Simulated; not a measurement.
# CeP, r2SCAN: a self-consistent calculation at fixed positions

Program: an electronic-structure code (development build), plane waves with its own PAW datasets. The cell matches entry 9008613 of the Crystallography Open Database, at 1.004 times its volume per atom.

## Input

Lengths are in Å, energies in eV and positions fractional. Keys for the starting density, mixing and convergence are left out.

```yaml
crystal:
  lattice:
    - [0.0, 2.952925, 2.952925]
    - [2.952925, 0.0, 2.952925]
    - [2.952925, 2.952925, 0.0]
  atoms:
    - { symbol: Ce, position: [0.0, 0.0, 0.0] }
    - { symbol: P, position: [0.5, 0.5, 0.5] }
kpoints:
  mp_grid: { grid: [5, 5, 5], shift: [0.0, 0.0, 0.0] }
magnetization:
  spin_polarized: false
scf:
  occupations: { method: methfessel_paxton, width: 0.0104 }
  lower_state_search: standard
hamiltonian:
  pseudopotentials: { kind: paw }
  xc: r2scan
basis:
  ecutwfc: 500
```

## Result

- Free energy: -7352.1556 eV per cell, -3676.0778 eV per atom (its zero depends on the PAW datasets)
- Energy extrapolated to zero smearing: -7352.1555 eV per cell
- Valence electrons: 17
- k-points at the start of the run: 10
- Spin: not polarised

Electrons near each atom are the smooth valence density's integral over a sphere (radii in Å: Ce 1.40, P 1.39). The spheres may overlap, only waves up to 11 Å⁻¹ are summed, and the values aren't ionic charges.

| Atom | Electrons |
|---|---|
| Ce 1 | 9.24 |
| P 2 | 4.58 |

Long-wave Fourier components of the smooth valence density, as its integral over the cell times exp(-iG·r), in electrons:

| h k l | d, Å | Re | Im |
|---|---|---|---|
| 0 0 1 | 3.410 | 3.12 | 0.00 |
| 0 1 0 | 3.410 | 3.12 | 0.00 |
| 1 0 0 | 3.410 | 3.12 | 0.00 |
| 1 1 1 | 3.410 | 3.12 | 0.00 |
| 0 1 1 | 2.953 | 6.13 | 0.00 |
| 1 0 1 | 2.953 | 6.13 | 0.00 |
| 1 1 0 | 2.953 | 6.13 | 0.00 |
| 0 1 -1 | 2.088 | 2.19 | 0.00 |
| 1 0 -1 | 2.088 | 2.19 | 0.00 |
| 1 1 2 | 2.088 | 2.19 | 0.00 |
| 1 2 1 | 2.088 | 2.19 | 0.00 |
| 1 -1 0 | 2.088 | 2.19 | 0.00 |
| 2 1 1 | 2.088 | 2.19 | 0.00 |
| 0 1 2 | 1.781 | 0.78 | 0.00 |

This state isn't known to be the ground state.
